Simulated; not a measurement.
# Pr3Cu3, PBE: a self-consistent calculation at fixed positions

Program: an electronic-structure code (development build), plane waves with its own PAW datasets. The cell is a slab in vacuum. It was generated, and needn't be a real material.

## Input

Lengths are in Å, energies in eV and positions fractional. Keys for the starting density, mixing and convergence are left out.

```yaml
crystal:
  lattice:
    - [5.06558, 0.0, 0.0]
    - [-0.027509, 3.641769, 0.0]
    - [0.0, 0.0, 18.053404]
  atoms:
    - { symbol: Pr, position: [0.261621, 0.480198, 0.064379] }
    - { symbol: Pr, position: [0.734962, 0.538963, 0.210263] }
    - { symbol: Pr, position: [0.241649, 0.518301, 0.341386] }
    - { symbol: Cu, position: [0.719914, 0.996155, 0.073059] }
    - { symbol: Cu, position: [0.244945, 0.998704, 0.210673] }
    - { symbol: Cu, position: [0.748618, 0.975, 0.339672] }
kpoints:
  mp_grid: { grid: [4, 5, 1], shift: [0.5, 0.5, 0.0] }
magnetization:
  spin_polarized: false
scf:
  occupations: { method: fermi_dirac }
  lower_state_search: "off"
hamiltonian:
  pseudopotentials: { kind: paw }
  xc: pbe
basis:
  ecutwfc: 420
```

## Result

- Free energy: -40675.9907 eV per cell, -6779.3318 eV per atom (its zero depends on the PAW datasets)
- Energy extrapolated to zero smearing: -40675.2648 eV per cell
- Valence electrons: 96
- k-points at the start of the run: 10
- Spin: not polarised

Electrons near each atom are the smooth valence density's integral over a sphere (radii in Å: Pr 1.40, Cu 1.40). The spheres may overlap, only waves up to 11 Å⁻¹ are summed, and the values aren't ionic charges.

| Atom | Electrons |
|---|---|
| Pr 1 | 10.42 |
| Pr 2 | 10.48 |
| Pr 3 | 10.45 |
| Cu 4 | 18.33 |
| Cu 5 | 18.41 |
| Cu 6 | 18.36 |

Long-wave Fourier components of the smooth valence density, as its integral over the cell times exp(-iG·r), in electrons:

| h k l | d, Å | Re | Im |
|---|---|---|---|
| 0 0 1 | 18.053 | 19.3 | -70.4 |
| 0 0 2 | 9.027 | -20.0 | -10.2 |
| 0 0 3 | 6.018 | 15.7 | -9.99 |
| 1 0 0 | 5.065 | -3.94 | 7.86 |
| 1 0 1 | 4.877 | -0.89 | 2.31 |
| 1 0 -1 | 4.877 | -6.63 | -1.15 |
| 0 0 4 | 4.513 | -7.26 | -23.2 |
| 1 0 2 | 4.417 | -6.75 | 11.4 |
| 1 0 -2 | 4.417 | 2.28 | 4.64 |
| 1 0 3 | 3.875 | 15.2 | 18.1 |
| 1 0 -3 | 3.875 | -16.0 | 11.4 |
| 0 1 0 | 3.642 | 26.3 | 4.67 |
| 0 0 5 | 3.611 | 0.86 | -3.83 |
| 0 1 1 | 3.570 | 9.74 | -21.9 |

This state isn't known to be the ground state.
